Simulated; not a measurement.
# Br8Ta2, PBE: a self-consistent calculation at fixed positions

Program: an electronic-structure code (development build), plane waves with its own PAW datasets. The cell is a known structure type with other elements put in, at an estimated volume. It was generated, and needn't be a real material.

## Input

Lengths are in Å, energies in eV and positions fractional. Keys for the starting density, mixing and convergence are left out.

```yaml
crystal:
  lattice:
    - [0.0, 7.042749, 0.0]
    - [6.184105, -3.521374, 0.0]
    - [-0.570728, 3.521374, -6.338079]
  atoms:
    - { symbol: Br, position: [0.1871, 0.2105, 0.8363] }
    - { symbol: Br, position: [0.8129, 0.7895, 0.1637] }
    - { symbol: Br, position: [0.2871, 0.7597, 0.1855] }
    - { symbol: Br, position: [0.7129, 0.2403, 0.8145] }
    - { symbol: Br, position: [0.2792, 0.7443, 0.6983] }
    - { symbol: Br, position: [0.2332, 0.2557, 0.3017] }
    - { symbol: Br, position: [0.7208, 0.2557, 0.3017] }
    - { symbol: Br, position: [0.7668, 0.7443, 0.6983] }
    - { symbol: Ta, position: [0.27974, 0.0, 0.0] }
    - { symbol: Ta, position: [0.72026, 0.0, 0.0] }
kpoints:
  mp_grid: { grid: [3, 3, 3], shift: [0.0, 0.5, 0.5] }
magnetization:
  spin_polarized: false
scf:
  occupations: { method: fermi_dirac }
  lower_state_search: "off"
hamiltonian:
  pseudopotentials: { kind: paw }
  xc: pbe
basis:
  ecutwfc: 420
```

## Result

- Free energy: -42138.3212 eV per cell, -4213.8321 eV per atom (its zero depends on the PAW datasets)
- Energy extrapolated to zero smearing: -42138.3173 eV per cell
- Valence electrons: 82
- k-points at the start of the run: 10
- Spin: not polarised

Electrons near each atom are the smooth valence density's integral over a sphere (radii in Å: Br 1.40, Ta 1.40). The spheres may overlap, only waves up to 11 Å⁻¹ are summed, and the values aren't ionic charges.

| Atom | Electrons |
|---|---|
| Br 1 | 6.18 |
| Br 2 | 6.18 |
| Br 3 | 6.22 |
| Br 4 | 6.22 |
| Br 5 | 6.18 |
| Br 6 | 6.18 |
| Br 7 | 6.18 |
| Br 8 | 6.18 |
| Ta 9 | 11.35 |
| Ta 10 | 11.35 |

Long-wave Fourier components of the smooth valence density, as its integral over the cell times exp(-iG·r), in electrons:

| h k l | d, Å | Re | Im |
|---|---|---|---|
| 0 0 1 | 6.338 | 24.7 | 0.00 |
| 0 1 0 | 6.159 | 24.1 | 0.00 |
| 1 0 0 | 5.605 | -3.02 | 0.00 |
| 1 -1 1 | 5.605 | -3.02 | 0.00 |
| 1 0 1 | 5.413 | -3.50 | 0.00 |
| 1 -1 0 | 5.413 | -3.50 | 0.00 |
| 0 1 -1 | 4.630 | 21.9 | 0.00 |
| 0 1 1 | 4.231 | 17.5 | 0.00 |
| 1 0 -1 | 3.551 | -1.16 | 0.00 |
| 1 -1 2 | 3.551 | -1.16 | 0.00 |
| 2 -1 1 | 3.521 | -14.0 | 0.00 |
| 1 1 0 | 3.487 | -1.85 | 0.00 |
| 1 -2 1 | 3.487 | -1.85 | 0.00 |
| 1 -1 -1 | 3.406 | -1.69 | 0.00 |

This state isn't known to be the ground state.
